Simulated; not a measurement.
# SnH6K2O6, PBE: a self-consistent calculation at fixed positions

Program: an electronic-structure code (development build), plane waves with its own PAW datasets. The cell is strained, with displaced atoms. It was generated, and needn't be a real material.

## Input

Lengths are in Å, energies in eV and positions fractional. Keys for the starting density, mixing and convergence are left out.

```yaml
crystal:
  lattice:
    - [3.204239, 2.004606, 4.271621]
    - [-3.315705, 2.053479, 4.335369]
    - [-0.013408, -3.717106, 4.152742]
  atoms:
    - { symbol: Sn, position: [0.992191, 0.0002, 0.008741] }
    - { symbol: H, position: [0.239718, 0.350251, 0.801205] }
    - { symbol: H, position: [0.792062, 0.225515, 0.358744] }
    - { symbol: H, position: [0.364314, 0.782477, 0.245665] }
    - { symbol: H, position: [0.764864, 0.649838, 0.175811] }
    - { symbol: H, position: [0.196921, 0.768168, 0.634868] }
    - { symbol: H, position: [0.623273, 0.213727, 0.765592] }
    - { symbol: K, position: [0.28421, 0.293568, 0.285265] }
    - { symbol: K, position: [0.702365, 0.710938, 0.705668] }
    - { symbol: O, position: [0.287496, 0.18074, 0.799424] }
    - { symbol: O, position: [0.795499, 0.287037, 0.180134] }
    - { symbol: O, position: [0.169788, 0.819113, 0.292256] }
    - { symbol: O, position: [0.698274, 0.818768, 0.211029] }
    - { symbol: O, position: [0.20088, 0.705431, 0.822662] }
    - { symbol: O, position: [0.818428, 0.209933, 0.698401] }
kpoints:
  mp_grid: { grid: [4, 4, 4], shift: [0.0, 0.5, 0.5] }
magnetization:
  spin_polarized: false
scf:
  occupations: { method: fermi_dirac }
  lower_state_search: "off"
hamiltonian:
  pseudopotentials: { kind: paw }
  xc: pbe
basis:
  ecutwfc: 420
```

## Result

- Free energy: -12604.2352 eV per cell, -840.2823 eV per atom (its zero depends on the PAW datasets)
- Energy extrapolated to zero smearing: -12604.2352 eV per cell
- Valence electrons: 74
- k-points at the start of the run: 32
- Spin: not polarised

Electrons near each atom are the smooth valence density's integral over a sphere (radii in Å: Sn 1.40, H 0.66, K 1.40, O 0.95). The spheres may overlap, only waves up to 11 Å⁻¹ are summed, and the values aren't ionic charges.

| Atom | Electrons |
|---|---|
| Sn 1 | 12.82 |
| H 2 | 1.17 |
| H 3 | 1.14 |
| H 4 | 0.95 |
| H 5 | 1.03 |
| H 6 | 0.99 |
| H 7 | 0.88 |
| K 8 | 7.85 |
| K 9 | 7.86 |
| O 10 | 5.89 |
| O 11 | 5.92 |
| O 12 | 5.87 |
| O 13 | 5.84 |
| O 14 | 5.83 |
| O 15 | 5.78 |

Long-wave Fourier components of the smooth valence density, as its integral over the cell times exp(-iG·r), in electrons:

| h k l | d, Å | Re | Im |
|---|---|---|---|
| 0 1 0 | 5.291 | 12.8 | -0.39 |
| 1 0 0 | 5.171 | 12.2 | 0.45 |
| 0 0 1 | 5.133 | 11.9 | -0.87 |
| 1 1 0 | 4.381 | 8.91 | -0.46 |
| 1 1 1 | 4.248 | 11.6 | 0.29 |
| 0 1 1 | 4.201 | 8.26 | -1.76 |
| 1 0 1 | 4.162 | 8.81 | -1.32 |
| 0 1 -1 | 3.320 | 8.82 | 1.14 |
| 1 0 -1 | 3.280 | 8.55 | 0.35 |
| 1 -1 0 | 3.259 | 9.47 | 0.54 |
| 1 2 1 | 2.834 | 3.16 | -1.31 |
| 1 1 -1 | 2.832 | 5.79 | 1.21 |
| 2 1 1 | 2.785 | 3.88 | 0.56 |
| 1 -1 1 | 2.758 | 5.80 | -0.67 |

This state isn't known to be the ground state.
